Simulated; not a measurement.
# Si2V2Pr, PBE: a self-consistent calculation at fixed positions

Program: an electronic-structure code (development build), plane waves with its own PAW datasets. The cell is a known structure type with other elements put in, at an estimated volume. It was generated, and needn't be a real material.

## Input

Lengths are in Å, energies in eV and positions fractional. Keys for the starting density, mixing and convergence are left out.

```yaml
crystal:
  lattice:
    - [0.0, 3.99840825, 0.0]
    - [3.99840825, 0.0, 0.0]
    - [1.99920413, 1.99920413, -5.32764511]
  atoms:
    - { symbol: Si, position: [0.375, 0.375, 0.25] }
    - { symbol: Si, position: [0.625, 0.625, 0.75] }
    - { symbol: V, position: [0.75, 0.25, 0.5] }
    - { symbol: V, position: [0.25, 0.75, 0.5] }
    - { symbol: Pr, position: [0.0, 0.0, 0.0] }
kpoints:
  mp_grid: { grid: [5, 5, 4], shift: [0.5, 0.5, 0.5] }
magnetization:
  spin_polarized: true
scf:
  occupations: { method: fermi_dirac }
hamiltonian:
  pseudopotentials: { kind: paw }
  xc: pbe
basis:
  ecutwfc: 420
```

## Result

- Free energy: -14033.4284 eV per cell, -2806.6857 eV per atom (its zero depends on the PAW datasets)
- Energy extrapolated to zero smearing: -14033.2818 eV per cell
- Valence electrons: 47
- k-points at the start of the run: 30
- Spin: collinear
- Total spin moment of the cell: about 2.0 μB

Electrons near each atom are the smooth valence density's integral over a sphere (radii in Å: Si 1.40, V 1.40, Pr 1.40). The spheres may overlap, only waves up to 11 Å⁻¹ are summed, and the values aren't ionic charges. The spin moments are the program's own, from other spheres that don't overlap.

| Atom | Electrons | Spin moment, μB |
|---|---|---|
| Si 1 | 3.80 | -0.01 |
| Si 2 | 3.80 | -0.01 |
| V 3 | 12.48 | -0.03 |
| V 4 | 12.48 | -0.03 |
| Pr 5 | 10.46 | 1.92 |

Long-wave Fourier components of the smooth valence density, as its integral over the cell times exp(-iG·r), in electrons:

| h k l | d, Å | Re | Im |
|---|---|---|---|
| 0 0 1 | 5.328 | -12.6 | 0.00 |
| 0 1 0 | 3.744 | 4.78 | 0.00 |
| 1 0 0 | 3.744 | 4.78 | 0.00 |
| 0 1 1 | 3.744 | 4.78 | 0.00 |
| 1 0 1 | 3.744 | 4.78 | 0.00 |
| 1 1 1 | 2.827 | -8.98 | 0.00 |
| 1 -1 0 | 2.827 | -8.98 | 0.00 |
| 0 0 2 | 2.664 | 18.2 | 0.00 |
| 0 1 -1 | 2.655 | 5.70 | 0.00 |
| 1 0 -1 | 2.655 | 5.70 | 0.00 |
| 0 1 2 | 2.655 | 5.70 | 0.00 |
| 1 0 2 | 2.655 | 5.70 | 0.00 |
| 1 1 2 | 2.497 | 18.3 | 0.00 |
| 1 -1 1 | 2.497 | 18.3 | 0.00 |

This state isn't known to be the ground state. An open f shell has many self-consistent states, and a run often ends in a higher one.
